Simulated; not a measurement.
# Sc5RhTe2, LDA: a self-consistent calculation at fixed positions

Program: an electronic-structure code (development build), plane waves with its own PAW datasets. The cell is a crystal's, with a point defect. It was generated, and needn't be a real material.

## Input

Lengths are in Å, energies in eV and positions fractional. Keys for the starting density, mixing and convergence are left out.

```yaml
crystal:
  lattice:
    - [3.971283, 6.734765, -0.059667]
    - [-3.749756, 6.606867, -0.042839]
    - [-0.008368, -0.029429, 3.879416]
  atoms:
    - { symbol: Sc, position: [0.235976, 0.780846, 0.989463] }
    - { symbol: Sc, position: [0.748136, 0.008295, 0.975086] }
    - { symbol: Sc, position: [0.00967, 0.227595, 0.993806] }
    - { symbol: Sc, position: [0.37793, 0.027962, 0.490926] }
    - { symbol: Sc, position: [0.022991, 0.596455, 0.492803] }
    - { symbol: Rh, position: [0.997885, 0.005574, 0.483809] }
    - { symbol: Te, position: [0.309355, 0.334612, 0.009453] }
    - { symbol: Te, position: [0.679314, 0.678147, 0.992715] }
kpoints:
  mp_grid: { grid: [3, 3, 5], shift: [0.5, 0.0, 0.5] }
magnetization:
  spin_polarized: false
scf:
  occupations: { method: fermi_dirac }
  lower_state_search: "off"
hamiltonian:
  pseudopotentials: { kind: paw }
  xc: lda
basis:
  ecutwfc: 420
```

## Result

- Free energy: -30383.8437 eV per cell, -3797.9805 eV per atom (its zero depends on the PAW datasets)
- Energy extrapolated to zero smearing: -30383.7118 eV per cell
- Valence electrons: 104
- k-points at the start of the run: 23
- Spin: not polarised

Electrons near each atom are the smooth valence density's integral over a sphere (radii in Å: Sc 1.40, Rh 1.40, Te 1.40). The spheres may overlap, only waves up to 11 Å⁻¹ are summed, and the values aren't ionic charges.

| Atom | Electrons |
|---|---|
| Sc 1 | 9.61 |
| Sc 2 | 9.55 |
| Sc 3 | 9.72 |
| Sc 4 | 9.57 |
| Sc 5 | 9.53 |
| Rh 6 | 16.38 |
| Te 7 | 14.34 |
| Te 8 | 14.22 |

Long-wave Fourier components of the smooth valence density, as its integral over the cell times exp(-iG·r), in electrons:

| h k l | d, Å | Re | Im |
|---|---|---|---|
| 1 0 0 | 6.778 | 17.2 | -8.81 |
| 1 1 0 | 6.668 | -6.35 | -0.11 |
| 0 1 0 | 6.586 | 16.5 | 3.16 |
| 2 1 0 | 3.908 | 24.1 | -0.99 |
| 0 0 1 | 3.879 | 17.3 | -0.28 |
| 1 -1 0 | 3.859 | 18.1 | 5.48 |
| 1 2 0 | 3.798 | 24.9 | 0.89 |
| 2 0 0 | 3.389 | -2.45 | 1.78 |
| 1 0 -1 | 3.383 | -12.4 | 5.67 |
| 1 1 -1 | 3.375 | -6.24 | -1.34 |
| 1 0 1 | 3.351 | -16.0 | 3.85 |
| 0 1 -1 | 3.348 | -12.2 | -2.18 |
| 0 1 1 | 3.336 | -14.2 | -2.21 |
| 2 2 0 | 3.334 | 3.00 | -2.93 |

This state isn't known to be the ground state.
